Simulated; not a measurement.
# Se2SmRbBe, a composed functional: a self-consistent calculation at fixed positions

Program: an electronic-structure code (development build), plane waves with its own PAW datasets. The cell is a crystal's, with a point defect. It was generated, and needn't be a real material.

## Input

Lengths are in Å, energies in eV and positions fractional. Keys for the starting density, mixing and convergence are left out.

```yaml
crystal:
  lattice:
    - [2.168627, 3.812213, 0.028292]
    - [-2.168088, 3.811901, -0.006126]
    - [0.063208, -2.517802, 8.041144]
  atoms:
    - { symbol: Se, position: [0.242014, 0.194429, 0.683513] }
    - { symbol: Se, position: [0.79366, 0.733709, 0.312353] }
    - { symbol: Sm, position: [0.506875, 0.52893, 0.503064] }
    - { symbol: Rb, position: [0.007542, 0.001378, 0.007307] }
    - { symbol: Be, position: [0.351018, 0.395421, 0.178934] }
kpoints:
  mp_grid: { grid: [5, 5, 3], shift: [0.5, 0.0, 0.0] }
magnetization:
  spin_polarized: false
scf:
  occupations: { method: fermi_dirac }
  lower_state_search: "off"
hamiltonian:
  pseudopotentials: { kind: paw }
  xc: { exchange: { pbe: 0.86, b88: 0.14 }, correlation: lda }
basis:
  ecutwfc: 420
```

## Result

- Free energy: -22743.4145 eV per cell, -4548.6829 eV per atom (its zero depends on the PAW datasets)
- Energy extrapolated to zero smearing: -22743.1580 eV per cell
- Valence electrons: 59
- k-points at the start of the run: 38
- Spin: not polarised

Electrons near each atom are the smooth valence density's integral over a sphere (radii in Å: Se 1.40, Sm 1.40, Rb 1.40, Be 1.31). The spheres may overlap, only waves up to 11 Å⁻¹ are summed, and the values aren't ionic charges.

| Atom | Electrons |
|---|---|
| Se 1 | 15.15 |
| Se 2 | 15.13 |
| Sm 3 | 13.81 |
| Rb 4 | 7.54 |
| Be 5 | 1.57 |

Long-wave Fourier components of the smooth valence density, as its integral over the cell times exp(-iG·r), in electrons:

| h k l | d, Å | Re | Im |
|---|---|---|---|
| 0 0 1 | 8.048 | -17.7 | -1.67 |
| 0 0 2 | 4.024 | -1.72 | -2.21 |
| 1 1 -1 | 3.762 | -2.83 | 2.92 |
| 1 0 0 | 3.734 | -1.72 | -1.03 |
| 0 1 0 | 3.718 | -2.66 | 1.86 |
| 1 1 0 | 3.641 | -8.25 | -4.35 |
| 0 1 -1 | 3.609 | -7.60 | -7.32 |
| 1 0 -1 | 3.581 | -7.95 | 1.92 |
| 1 0 1 | 3.221 | 32.5 | -2.71 |
| 1 1 -2 | 3.215 | 32.9 | -0.26 |
| 0 1 1 | 3.182 | 32.0 | 2.91 |
| 1 1 1 | 3.001 | 10.0 | 3.69 |
| 0 1 -2 | 2.987 | 9.64 | 4.27 |
| 1 0 -2 | 2.948 | 8.92 | -1.63 |

This state isn't known to be the ground state.
